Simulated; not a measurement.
# Na2Fe2F6, PBE +U: a self-consistent calculation at fixed positions

Program: an electronic-structure code (development build), plane waves with its own PAW datasets. The cell is strained, with displaced atoms. It was generated, and needn't be a real material.

## Input

Lengths are in Å, energies in eV and positions fractional. Keys for the starting density, mixing and convergence are left out.

```yaml
crystal:
  lattice:
    - [3.119797, -0.004464, -0.002931]
    - [1.567161, -5.067107, -0.016254]
    - [0.006968, -0.02161, -7.425283]
  atoms:
    - { symbol: Na, position: [0.801768, 0.525678, 0.779354] }
    - { symbol: Na, position: [0.247837, 0.488127, 0.235149] }
    - { symbol: Fe, position: [0.014566, 0.009821, 0.988749], spin: 4.0 }
    - { symbol: Fe, position: [0.018673, 0.01659, 0.502026], spin: -4.0 }
    - { symbol: F, position: [0.124416, 0.757575, 0.728072] }
    - { symbol: F, position: [0.922529, 0.144806, 0.247892] }
    - { symbol: F, position: [0.584698, 0.724679, 0.049447] }
    - { symbol: F, position: [0.340527, 0.291011, 0.539971] }
    - { symbol: F, position: [0.298659, 0.295711, 0.922639] }
    - { symbol: F, position: [0.624766, 0.744537, 0.46421] }
kpoints:
  mp_grid: { grid: [6, 4, 3], shift: [0.0, 0.0, 0.5] }
magnetization:
  spin_polarized: true
scf:
  occupations: { method: gaussian, width: 0.014 }
hamiltonian:
  pseudopotentials: { kind: paw }
  xc: pbe
  hubbard:
    projectors: all-electron-ortho-atomic
    sites: [{ species: Fe, l: d, u_eff: 2.12 }]
basis:
  ecutwfc: 420
```

## Result

- Free energy: -16787.3569 eV per cell, -1678.7357 eV per atom (its zero depends on the PAW datasets)
- Energy extrapolated to zero smearing: -16787.3569 eV per cell
- Valence electrons: 92
- k-points at the start of the run: 38
- Spin: collinear
- Total spin moment of the cell: about 0.0 μB

Electrons near each atom are the smooth valence density's integral over a sphere (radii in Å: Na 1.40, Fe 1.40, F 0.96). The spheres may overlap, only waves up to 11 Å⁻¹ are summed, and the values aren't ionic charges. The spin moments are the program's own, from other spheres that don't overlap.

| Atom | Electrons | Spin moment, μB |
|---|---|---|
| Na 1 | 9.12 | 0.00 |
| Na 2 | 8.33 | 0.00 |
| Fe 3 | 15.17 | 3.37 |
| Fe 4 | 15.40 | -3.37 |
| F 5 | 6.76 | 0.00 |
| F 6 | 6.75 | 0.01 |
| F 7 | 6.72 | 0.06 |
| F 8 | 6.71 | -0.07 |
| F 9 | 6.73 | 0.06 |
| F 10 | 6.72 | -0.07 |

Long-wave Fourier components of the smooth valence density, as its integral over the cell times exp(-iG·r), in electrons:

| h k l | d, Å | Re | Im |
|---|---|---|---|
| 0 0 1 | 7.425 | 0.60 | 2.39 |
| 0 1 0 | 5.065 | 11.4 | 0.23 |
| 0 1 1 | 4.196 | -7.96 | -3.11 |
| 0 1 -1 | 4.173 | 2.38 | 3.37 |
| 0 0 2 | 3.713 | 18.1 | 2.09 |
| 0 1 2 | 3.003 | 32.0 | -1.83 |
| 0 1 -2 | 2.986 | 24.9 | -1.41 |
| 1 1 0 | 2.984 | 13.4 | -4.05 |
| 1 0 0 | 2.979 | 20.1 | -7.23 |
| 1 1 1 | 2.772 | 2.01 | -6.29 |
| 1 1 -1 | 2.765 | -1.55 | 1.70 |
| 1 0 1 | 2.765 | -0.57 | 2.81 |
| 1 0 -1 | 2.765 | 1.74 | -2.61 |
| 0 2 0 | 2.532 | 7.82 | -5.51 |

This state isn't known to be the ground state.
